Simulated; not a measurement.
# LaBAl2Ru2, HSE06: a self-consistent calculation at fixed positions

Program: an electronic-structure code (development build), plane waves with its own PAW datasets. The cell is strained, with displaced atoms. It was generated, and needn't be a real material.

## Input

Lengths are in Å, energies in eV and positions fractional. Keys for the starting density, mixing and convergence are left out.

```yaml
crystal:
  lattice:
    - [4.103748, 0.015728, -0.040057]
    - [0.015728, 4.077613, -0.00646]
    - [-0.053859, -0.008685, 5.389755]
  atoms:
    - { symbol: La, position: [0.994049, 0.016575, 0.50659] }
    - { symbol: B, position: [0.021696, 0.998332, 0.014391] }
    - { symbol: Al, position: [0.505814, 0.511325, 0.247782] }
    - { symbol: Al, position: [0.499452, 0.4896, 0.753185] }
    - { symbol: Ru, position: [0.007931, 0.499632, 0.007144], spin: 2.0 }
    - { symbol: Ru, position: [0.478251, 0.012068, 0.000553], spin: 2.0 }
kpoints:
  mp_grid: { grid: [3, 3, 2], shift: [0, 0, 0] }
magnetization:
  spin_polarized: true
scf:
  occupations: { method: fermi_dirac }
hamiltonian:
  pseudopotentials: { kind: paw }
  xc: hse06
basis:
  ecutwfc: 420
```

## Result

The hybrid ran on the mesh above. Its free energy and density were then corrected to a 5×5×4 mesh, by adding the change that a PBE run showed between the two meshes.

- Free energy: -19250.7755 eV per cell, -3208.4626 eV per atom (its zero depends on the PAW datasets)
- Valence electrons: 52
- k-points at the start of the run: 10
- Spin: collinear, with every site's spin moment under 0.01 μB

Electrons near each atom are the smooth valence density's integral over a sphere (radii in Å: La 1.40, B 1.15, Al 1.40, Ru 1.40). The spheres may overlap, only waves up to 11 Å⁻¹ are summed, and the values aren't ionic charges.

| Atom | Electrons |
|---|---|
| La 1 | 8.28 |
| B 2 | 3.50 |
| Al 3 | 2.75 |
| Al 4 | 2.73 |
| Ru 5 | 15.83 |
| Ru 6 | 15.88 |

Long-wave Fourier components of the smooth valence density, as its integral over the cell times exp(-iG·r), in electrons:

| h k l | d, Å | Re | Im |
|---|---|---|---|
| 0 0 1 | 5.389 | 21.9 | -0.55 |
| 1 0 0 | 4.103 | 5.61 | -2.27 |
| 0 1 0 | 4.077 | 5.45 | -1.57 |
| 1 0 -1 | 3.296 | -3.02 | -2.00 |
| 0 1 -1 | 3.256 | -3.17 | -0.82 |
| 0 1 1 | 3.247 | -2.92 | 0.16 |
| 1 0 1 | 3.234 | -2.98 | -2.74 |
| 1 1 0 | 2.903 | -12.9 | -0.58 |
| 1 -1 0 | 2.881 | -12.6 | -1.24 |
| 0 0 2 | 2.695 | 20.9 | -1.30 |
| 1 1 -1 | 2.573 | -18.3 | -0.51 |
| 1 -1 -1 | 2.553 | -18.0 | -2.31 |
| 1 1 1 | 2.539 | -18.0 | 0.34 |
| 1 -1 1 | 2.529 | -17.7 | -1.44 |

This state isn't known to be the ground state.
